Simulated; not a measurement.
# H6O4Li2, r2SCAN: a self-consistent calculation at fixed positions

Program: an electronic-structure code (development build), plane waves with its own PAW datasets. The cell is a slab in vacuum. It was generated, and needn't be a real material.

## Input

Lengths are in Å, energies in eV and positions fractional. Keys for the starting density, mixing and convergence are left out.

```yaml
crystal:
  lattice:
    - [3.176587, 0.0, 0.0]
    - [-1.294757, 5.346149, 0.0]
    - [0.0, 0.0, 15.65687]
  atoms:
    - { symbol: H, position: [0.661425, 0.854927, 0.246745] }
    - { symbol: H, position: [0.756748, 0.679063, 0.173951] }
    - { symbol: H, position: [0.858822, 0.958453, 0.094032] }
    - { symbol: H, position: [0.768947, 0.133942, 0.165668] }
    - { symbol: O, position: [0.663595, 0.665604, 0.23934] }
    - { symbol: O, position: [0.862335, 0.151035, 0.100591] }
    - { symbol: Li, position: [0.100745, 0.497449, 0.289312] }
    - { symbol: Li, position: [0.428326, 0.31496, 0.052564] }
    - { symbol: H, position: [0.280575, 0.097828, 0.249863] }
    - { symbol: H, position: [0.245143, 0.714789, 0.08943] }
    - { symbol: O, position: [0.024739, 0.138811, 0.267898] }
    - { symbol: O, position: [0.509677, 0.673739, 0.073249] }
kpoints:
  mp_grid: { grid: [6, 4, 1], shift: [0.5, 0.0, 0.0] }
magnetization:
  spin_polarized: false
scf:
  occupations: { method: gaussian, width: 0.0296 }
  lower_state_search: "off"
hamiltonian:
  pseudopotentials: { kind: paw }
  xc: r2scan
basis:
  ecutwfc: 500
```

## Result

- Free energy: -2783.3190 eV per cell, -231.9433 eV per atom (its zero depends on the PAW datasets)
- Energy extrapolated to zero smearing: -2783.3190 eV per cell
- Valence electrons: 36
- k-points at the start of the run: 12
- Spin: not polarised

Electrons near each atom are the smooth valence density's integral over a sphere (radii in Å: H 0.66, O 0.95, Li 1.40). The spheres may overlap, only waves up to 11 Å⁻¹ are summed, and the values aren't ionic charges.

| Atom | Electrons |
|---|---|
| H 1 | 0.87 |
| H 2 | 0.84 |
| H 3 | 0.85 |
| H 4 | 0.85 |
| O 5 | 5.93 |
| O 6 | 5.93 |
| Li 7 | 3.17 |
| Li 8 | 3.23 |
| H 9 | 1.15 |
| H 10 | 1.10 |
| O 11 | 5.86 |
| O 12 | 5.84 |

Long-wave Fourier components of the smooth valence density, as its integral over the cell times exp(-iG·r), in electrons:

| h k l | d, Å | Re | Im |
|---|---|---|---|
| 0 0 1 | 15.657 | 14.5 | -26.5 |
| 0 0 2 | 7.828 | -8.44 | -13.2 |
| 0 1 0 | 5.346 | 0.03 | 0.00 |
| 0 0 3 | 5.219 | 1.20 | -0.15 |
| 0 1 1 | 5.059 | -0.23 | 0.06 |
| 0 1 -1 | 5.059 | -0.14 | 1.12 |
| 0 1 2 | 4.415 | -0.05 | -1.02 |
| 0 1 -2 | 4.415 | -1.68 | 0.58 |
| 0 0 4 | 3.914 | 5.71 | -12.6 |
| 0 1 3 | 3.735 | -2.89 | -1.58 |
| 0 1 -3 | 3.735 | -0.62 | -0.77 |
| 0 1 4 | 3.158 | -4.46 | 2.80 |
| 0 1 -4 | 3.158 | 0.06 | 1.40 |
| 0 0 5 | 3.131 | -11.2 | -15.0 |

This state isn't known to be the ground state.
